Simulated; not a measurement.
# Hf2N8Mo, LDA: a self-consistent calculation at fixed positions

Program: an electronic-structure code (development build), plane waves with its own PAW datasets. The cell is a known structure type with other elements put in, then strained and with its atoms displaced. It was generated, and needn't be a real material.

## Input

Lengths are in Å, energies in eV and positions fractional. Keys for the starting density, mixing and convergence are left out.

```yaml
crystal:
  lattice:
    - [-0.001791, 3.856744, -0.015235]
    - [10.731635, -1.933172, 0.09894]
    - [-0.038883, 0.017382, -4.485972]
  atoms:
    - { symbol: Hf, position: [0.179771, 0.374015, 0.014714] }
    - { symbol: Hf, position: [0.810267, 0.629401, 0.02949] }
    - { symbol: "N", position: [0.191819, 0.378718, 0.482907] }
    - { symbol: "N", position: [0.808461, 0.618274, 0.486354] }
    - { symbol: "N", position: [0.086215, 0.194127, 0.910359] }
    - { symbol: "N", position: [0.900814, 0.809721, 0.902264] }
    - { symbol: Mo, position: [0.00377, 0.002175, 0.034632] }
    - { symbol: "N", position: [0.702201, 0.401806, 0.881676] }
    - { symbol: "N", position: [0.301227, 0.595508, 0.883725] }
    - { symbol: "N", position: [0.003534, 0.005255, 0.447] }
    - { symbol: "N", position: [0.499854, 0.997289, 0.069422] }
kpoints:
  mp_grid: { grid: [5, 2, 4], shift: [0.5, 0.0, 0.5] }
magnetization:
  spin_polarized: false
scf:
  occupations: { method: fermi_dirac }
  lower_state_search: "off"
hamiltonian:
  pseudopotentials: { kind: paw }
  xc: lda
basis:
  ecutwfc: 420
```

## Result

- Free energy: -38774.1408 eV per cell, -3524.9219 eV per atom (its zero depends on the PAW datasets)
- Energy extrapolated to zero smearing: -38773.9262 eV per cell
- Valence electrons: 106
- k-points at the start of the run: 20
- Spin: not polarised

Electrons near each atom are the smooth valence density's integral over a sphere (radii in Å: Hf 1.40, N 1.02, Mo 1.40). The spheres may overlap, only waves up to 11 Å⁻¹ are summed, and the values aren't ionic charges.

| Atom | Electrons |
|---|---|
| Hf 1 | 24.63 |
| Hf 2 | 24.54 |
| N 3 | 4.38 |
| N 4 | 4.41 |
| N 5 | 4.58 |
| N 6 | 4.54 |
| Mo 7 | 13.27 |
| N 8 | 4.68 |
| N 9 | 4.67 |
| N 10 | 4.53 |
| N 11 | 4.73 |

Long-wave Fourier components of the smooth valence density, as its integral over the cell times exp(-iG·r), in electrons:

| h k l | d, Å | Re | Im |
|---|---|---|---|
| 0 1 0 | 10.729 | -23.4 | -0.07 |
| 0 2 0 | 5.365 | 15.4 | -0.19 |
| 0 0 1 | 4.485 | 56.5 | -1.58 |
| 0 1 -1 | 4.164 | -16.7 | 3.70 |
| 0 1 1 | 4.113 | -14.3 | -3.59 |
| 1 -1 0 | 3.796 | 31.2 | 0.99 |
| 1 0 0 | 3.795 | 31.7 | 0.47 |
| 0 3 0 | 3.576 | 44.6 | -0.99 |
| 0 2 -1 | 3.471 | 5.88 | 6.28 |
| 0 2 1 | 3.412 | 1.88 | -5.34 |
| 1 -2 0 | 3.396 | -29.0 | -1.68 |
| 1 1 0 | 3.393 | -28.8 | -1.41 |
| 1 -1 1 | 2.913 | 13.3 | -0.78 |
| 1 0 1 | 2.904 | 16.5 | -1.55 |

This state isn't known to be the ground state.
